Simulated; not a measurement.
# Ba2S2, a composed functional: a self-consistent calculation at fixed positions

Program: an electronic-structure code (development build), plane waves with its own PAW datasets. The cell is strained, with displaced atoms. It was generated, and needn't be a real material.

## Input

Lengths are in Å, energies in eV and positions fractional. Keys for the starting density, mixing and convergence are left out.

```yaml
crystal:
  lattice:
    - [-3.101841, 6.331037, 3.261017]
    - [3.229424, 0.080338, 3.227925]
    - [3.241507, 3.201224, 0.068254]
  atoms:
    - { symbol: Ba, position: [0.99704, 0.961341, 0.050399] }
    - { symbol: Ba, position: [0.511233, 0.474482, 0.964643] }
    - { symbol: S, position: [0.255919, 0.770329, 0.51164] }
    - { symbol: S, position: [0.728534, 0.233496, 0.498013] }
kpoints:
  mp_grid: { grid: [3, 5, 5], shift: [0.5, 0.0, 0.0] }
magnetization:
  spin_polarized: false
scf:
  occupations: { method: fermi_dirac, width: 0.0756 }
  lower_state_search: "off"
hamiltonian:
  pseudopotentials: { kind: paw }
  xc: { exchange: b88, correlation: lda }
basis:
  ecutwfc: 420
```

## Result

- Free energy: -13928.3228 eV per cell, -3482.0807 eV per atom (its zero depends on the PAW datasets)
- Energy extrapolated to zero smearing: -13928.3228 eV per cell
- Valence electrons: 32
- k-points at the start of the run: 38
- Spin: not polarised

Electrons near each atom are the smooth valence density's integral over a sphere (radii in Å: Ba 1.40, S 1.32). The spheres may overlap, only waves up to 11 Å⁻¹ are summed, and the values aren't ionic charges.

| Atom | Electrons |
|---|---|
| Ba 1 | 7.37 |
| Ba 2 | 7.42 |
| S 3 | 5.39 |
| S 4 | 5.42 |

Long-wave Fourier components of the smooth valence density, as its integral over the cell times exp(-iG·r), in electrons:

| h k l | d, Å | Re | Im |
|---|---|---|---|
| 1 0 0 | 7.332 | -0.96 | 0.64 |
| 0 1 1 | 3.910 | -0.94 | -2.21 |
| 0 1 0 | 3.837 | 0.81 | 0.38 |
| 1 0 1 | 3.814 | 0.82 | -2.18 |
| 1 1 1 | 3.765 | 2.09 | 1.18 |
| 2 0 0 | 3.666 | 2.13 | -1.21 |
| 0 0 1 | 3.659 | 1.70 | -0.20 |
| 1 -1 0 | 3.640 | 1.81 | -2.56 |
| 1 -1 -1 | 3.203 | 13.5 | -0.76 |
| 1 1 0 | 3.201 | 13.7 | 1.57 |
| 2 0 1 | 3.162 | 13.4 | -0.33 |
| 2 1 1 | 2.976 | 1.80 | -0.85 |
| 1 0 -1 | 2.913 | 0.15 | 2.06 |
| 2 -1 0 | 2.884 | 0.34 | 0.33 |

This state isn't known to be the ground state.
